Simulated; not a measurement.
# Co4Sb4, PBE: a self-consistent calculation at fixed positions

Program: an electronic-structure code (development build), plane waves with its own PAW datasets. The cell is a known structure type with other elements put in, at an estimated volume. It was generated, and needn't be a real material.

## Input

Lengths are in Å, energies in eV and positions fractional. Keys for the starting density, mixing and convergence are left out.

```yaml
crystal:
  lattice:
    - [5.748948, 0.0, 0.0]
    - [0.0, 3.571776, 0.0]
    - [0.0, 0.0, 6.385047]
  atoms:
    - { symbol: Co, position: [0.015, 0.25, 0.2] }
    - { symbol: Co, position: [0.485, 0.75, 0.7] }
    - { symbol: Co, position: [0.515, 0.25, 0.3] }
    - { symbol: Co, position: [0.985, 0.75, 0.8] }
    - { symbol: Sb, position: [0.2, 0.25, 0.57] }
    - { symbol: Sb, position: [0.3, 0.75, 0.07] }
    - { symbol: Sb, position: [0.7, 0.25, 0.93] }
    - { symbol: Sb, position: [0.8, 0.75, 0.43] }
kpoints:
  mp_grid: { grid: [3, 5, 3], shift: [0.5, 0.0, 0.0] }
magnetization:
  spin_polarized: true
  magnetic_field: 3.13
scf:
  occupations: { method: gaussian, width: 0.0343 }
hamiltonian:
  pseudopotentials: { kind: paw }
  xc: pbe
basis:
  ecutwfc: 420
```

## Result

- Free energy: -46442.7661 eV per cell, -5805.3458 eV per atom (its zero depends on the PAW datasets)
- Energy extrapolated to zero smearing: -46442.7639 eV per cell
- Valence electrons: 128
- k-points at the start of the run: 12
- Spin: collinear, with every site's spin moment under 0.01 μB

Electrons near each atom are the smooth valence density's integral over a sphere (radii in Å: Co 1.39, Sb 1.40). The spheres may overlap, only waves up to 11 Å⁻¹ are summed, and the values aren't ionic charges.

| Atom | Electrons |
|---|---|
| Co 1 | 16.91 |
| Co 2 | 16.91 |
| Co 3 | 16.91 |
| Co 4 | 16.91 |
| Sb 5 | 13.40 |
| Sb 6 | 13.40 |
| Sb 7 | 13.40 |
| Sb 8 | 13.40 |

Long-wave Fourier components of the smooth valence density, as the integral over the cell of the density times exp(-iG·r), in electrons:

| h k l | d, Å | Re | Im |
|---|---|---|---|
| 1 0 1 | 4.272 | 5.39 | 0.00 |
| 1 0 -1 | 4.272 | 5.39 | 0.00 |
| 0 0 2 | 3.192 | -18.6 | 0.00 |
| 0 1 1 | 3.117 | -33.5 | 0.00 |
| 0 1 -1 | 3.117 | 33.5 | 0.00 |
| 2 0 0 | 2.874 | 21.0 | 0.00 |
| 1 0 2 | 2.791 | -27.0 | 0.00 |
| 1 0 -2 | 2.791 | 27.0 | 0.00 |
| 1 1 1 | 2.740 | 26.8 | 0.00 |
| 1 1 -1 | 2.740 | 26.8 | 0.00 |
| 1 -1 1 | 2.740 | -26.8 | 0.00 |
| 1 -1 -1 | 2.740 | -26.8 | 0.00 |
| 2 0 1 | 2.621 | -0.50 | 0.00 |
| 2 0 -1 | 2.621 | 0.50 | 0.00 |

This state isn't known to be the ground state.
